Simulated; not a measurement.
# Al2O3H2, a composed functional: a self-consistent calculation at fixed positions

Program: an electronic-structure code (development build), plane waves with its own PAW datasets. The cell is a crystal's, with a point defect. It was generated, and needn't be a real material.

## Input

Lengths are in Å, energies in eV and positions fractional. Keys for the starting density, mixing and convergence are left out.

```yaml
crystal:
  lattice:
    - [2.838649, -0.000991, 0.014826]
    - [1.421434, -6.017605, 0.025785]
    - [-0.01912, 0.011134, -3.635138]
  atoms:
    - { symbol: Al, position: [0.698683, 0.623135, 0.768775] }
    - { symbol: Al, position: [0.286144, 0.376569, 0.254337] }
    - { symbol: O, position: [0.261083, 0.419767, 0.746235] }
    - { symbol: O, position: [0.718921, 0.589544, 0.273947] }
    - { symbol: O, position: [0.924876, 0.173774, 0.278703] }
    - { symbol: H, position: [0.035879, 0.949081, 0.62986] }
    - { symbol: H, position: [0.013676, 0.042182, 0.118332] }
kpoints:
  mp_grid: { grid: [6, 3, 5], shift: [0.0, 0.0, 0.5] }
magnetization:
  spin_polarized: false
scf:
  occupations: { method: fermi_dirac }
  lower_state_search: "off"
hamiltonian:
  pseudopotentials: { kind: paw }
  xc: { exchange: r2scan, correlation: pbe }
basis:
  ecutwfc: 500
```

## Result

- Free energy: -2824.0714 eV per cell, -403.4388 eV per atom (its zero depends on the PAW datasets)
- Energy extrapolated to zero smearing: -2824.0714 eV per cell
- Valence electrons: 26
- k-points at the start of the run: 46
- Spin: not polarised

Electrons near each atom are the smooth valence density's integral over a sphere (radii in Å: Al 1.40, O 0.95, H 0.66). The spheres may overlap, only waves up to 11 Å⁻¹ are summed, and the values aren't ionic charges.

| Atom | Electrons |
|---|---|
| Al 1 | 3.65 |
| Al 2 | 4.41 |
| O 3 | 6.02 |
| O 4 | 6.01 |
| O 5 | 6.01 |
| H 6 | 0.53 |
| H 7 | 1.00 |

Long-wave Fourier components of the smooth valence density, as its integral over the cell times exp(-iG·r), in electrons:

| h k l | d, Å | Re | Im |
|---|---|---|---|
| 0 1 0 | 6.017 | -8.07 | -4.63 |
| 0 0 1 | 3.635 | -1.81 | -4.64 |
| 0 1 -1 | 3.120 | 0.58 | 2.23 |
| 0 1 1 | 3.103 | -0.19 | -1.88 |
| 0 2 0 | 3.009 | 2.76 | -3.72 |
| 1 1 0 | 2.763 | 0.94 | -2.69 |
| 1 0 0 | 2.762 | 3.73 | 1.62 |
| 0 2 -1 | 2.325 | 9.89 | -2.00 |
| 1 2 0 | 2.318 | 6.26 | -3.52 |
| 1 -1 0 | 2.316 | 5.34 | 3.86 |
| 0 2 1 | 2.311 | -9.65 | 3.23 |
| 1 1 -1 | 2.212 | 8.39 | 3.48 |
| 1 0 -1 | 2.209 | -9.10 | 1.85 |
| 1 0 1 | 2.190 | 8.14 | -3.10 |

This state isn't known to be the ground state.
